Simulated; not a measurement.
# Mg2Pd2, a composed functional: a self-consistent calculation at fixed positions

Program: an electronic-structure code (development build), plane waves with its own PAW datasets. The cell is strained, with displaced atoms. It was generated, and needn't be a real material.

## Input

Lengths are in Å, energies in eV and positions fractional. Keys for the starting density, mixing and convergence are left out.

```yaml
crystal:
  lattice:
    - [6.260434, 0.003278, -0.018703]
    - [0.001639, 3.102503, 0.002238]
    - [-0.009352, 0.002238, 3.147246]
  atoms:
    - { symbol: Mg, position: [0.976549, 0.926056, 0.976828] }
    - { symbol: Mg, position: [0.488535, 0.050959, 0.053717] }
    - { symbol: Pd, position: [0.277522, 0.508841, 0.499905] }
    - { symbol: Pd, position: [0.782428, 0.451547, 0.565387] }
kpoints:
  mp_grid: { grid: [2, 4, 4], shift: [0, 0, 0] }
magnetization:
  spin_polarized: false
scf:
  occupations: { method: fermi_dirac, width: 0.0335 }
hamiltonian:
  pseudopotentials: { kind: paw }
  xc: { exchange: pbesol, correlation: pbesol, exx: { coeff: 0.351 } }
basis:
  ecutwfc: 420
```

## Result

The hybrid ran on the mesh above. Its free energy and density were then corrected to a 3×6×6 mesh, by adding the change that a PBEsol run showed between the two meshes.

- Free energy: -17708.5612 eV per cell, -4427.1403 eV per atom (its zero depends on the PAW datasets)
- Valence electrons: 56
- k-points at the start of the run: 20
- Spin: not polarised

Electrons near each atom are the smooth valence density's integral over a sphere (radii in Å: Mg 1.40, Pd 1.40). The spheres may overlap, only waves up to 11 Å⁻¹ are summed, and the values aren't ionic charges.

| Atom | Electrons |
|---|---|
| Mg 1 | 9.47 |
| Mg 2 | 9.35 |
| Pd 3 | 17.44 |
| Pd 4 | 17.52 |

Long-wave Fourier components of the smooth valence density, as its integral over the cell times exp(-iG·r), in electrons:

| h k l | d, Å | Re | Im |
|---|---|---|---|
| 1 0 0 | 6.260 | 0.42 | 0.58 |
| 0 0 1 | 3.147 | -9.27 | 3.50 |
| 2 0 0 | 3.130 | -8.37 | 12.1 |
| 0 1 0 | 3.103 | -10.2 | -1.99 |
| 1 0 -1 | 2.819 | 4.82 | -2.67 |
| 1 0 1 | 2.805 | -4.57 | 5.70 |
| 1 1 0 | 2.781 | 2.55 | 5.39 |
| 1 -1 0 | 2.779 | -3.87 | -3.46 |
| 2 0 -1 | 2.226 | 28.2 | 0.84 |
| 2 0 1 | 2.213 | 25.3 | -7.69 |
| 0 1 1 | 2.211 | 26.8 | -1.61 |
| 0 1 -1 | 2.208 | 26.8 | 7.11 |
| 2 1 0 | 2.205 | 26.6 | -1.08 |
| 2 -1 0 | 2.202 | 26.0 | -6.28 |

This state isn't known to be the ground state.
